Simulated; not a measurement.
# O8Dy2Cr2, PBE: a self-consistent calculation at fixed positions

Program: an electronic-structure code (development build), plane waves with its own PAW datasets. The cell is a slab in vacuum. It was generated, and needn't be a real material.

## Input

Lengths are in Å, energies in eV and positions fractional. Keys for the starting density, mixing and convergence are left out.

```yaml
crystal:
  lattice:
    - [6.170839, 0.0, 0.0]
    - [2.615293, 5.444381, 0.0]
    - [0.0, 0.0, 21.056903]
  atoms:
    - { symbol: O, position: [0.432078, 0.272059, 0.4036681] }
    - { symbol: O, position: [0.058541, 0.968448, 0.54582436] }
    - { symbol: O, position: [0.593086, 0.632498, 0.52483197] }
    - { symbol: O, position: [0.722292, 0.885139, 0.42640636] }
    - { symbol: Dy, position: [0.297015, 0.594038, 0.58547354] }
    - { symbol: Dy, position: [0.343602, 0.056406, 0.47210877] }
    - { symbol: O, position: [0.246815, 0.848725, 0.40658143] }
    - { symbol: O, position: [0.523395, 0.143738, 0.53821517] }
    - { symbol: O, position: [0.883459, 0.269753, 0.42199571] }
    - { symbol: O, position: [0.108767, 0.454227, 0.51663572] }
    - { symbol: Cr, position: [0.834983, 0.059018, 0.5963319] }
    - { symbol: Cr, position: [0.802572, 0.557231, 0.46793734] }
kpoints:
  mp_grid: { grid: [3, 4, 1], shift: [0.0, 0.0, 0.0] }
magnetization:
  spin_polarized: false
scf:
  occupations: { method: fermi_dirac }
  lower_state_search: "off"
hamiltonian:
  pseudopotentials: { kind: paw }
  xc: pbe
efield:
  axis: 3
  dipole_correction: true
basis:
  ecutwfc: 420
```

## Result

- Free energy: -32488.7477 eV per cell, -2707.3956 eV per atom (its zero depends on the PAW datasets)
- Energy extrapolated to zero smearing: -32487.8851 eV per cell
- Valence electrons: 116
- k-points at the start of the run: 7
- Spin: not polarised

Electrons near each atom are the smooth valence density's integral over a sphere (radii in Å: O 0.95, Dy 1.40, Cr 1.40). The spheres may overlap, only waves up to 11 Å⁻¹ are summed, and the values aren't ionic charges.

| Atom | Electrons |
|---|---|
| O 1 | 5.25 |
| O 2 | 5.71 |
| O 3 | 5.69 |
| O 4 | 5.36 |
| Dy 5 | 17.91 |
| Dy 6 | 18.24 |
| O 7 | 5.28 |
| O 8 | 5.57 |
| O 9 | 5.36 |
| O 10 | 5.56 |
| Cr 11 | 13.85 |
| Cr 12 | 14.31 |

Long-wave Fourier components of the smooth valence density, as the integral over the cell of the density times exp(-iG·r), in electrons:

| h k l | d, Å | Re | Im |
|---|---|---|---|
| 0 0 1 | 21.057 | -105 | 4.02 |
| 0 0 2 | 10.528 | 76.5 | -5.74 |
| 0 0 3 | 7.019 | -39.8 | 4.22 |
| 1 0 0 | 5.562 | -6.47 | -8.63 |
| 0 1 0 | 5.444 | 7.66 | -0.17 |
| 1 0 1 | 5.378 | 8.45 | 11.0 |
| 1 0 -1 | 5.378 | 4.26 | 4.65 |
| 0 1 1 | 5.271 | -10.3 | -2.64 |
| 0 1 -1 | 5.271 | -2.74 | 3.06 |
| 0 0 4 | 5.264 | 6.34 | -0.11 |
| 1 1 0 | 5.167 | 1.53 | 0.73 |
| 1 1 1 | 5.018 | -10.3 | 16.7 |
| 1 1 -1 | 5.018 | 14.4 | -12.8 |
| 1 0 2 | 4.918 | -10.4 | -10.5 |

This state isn't known to be the ground state. Spin polarisation was switched off, and a magnetic state may lie much lower.
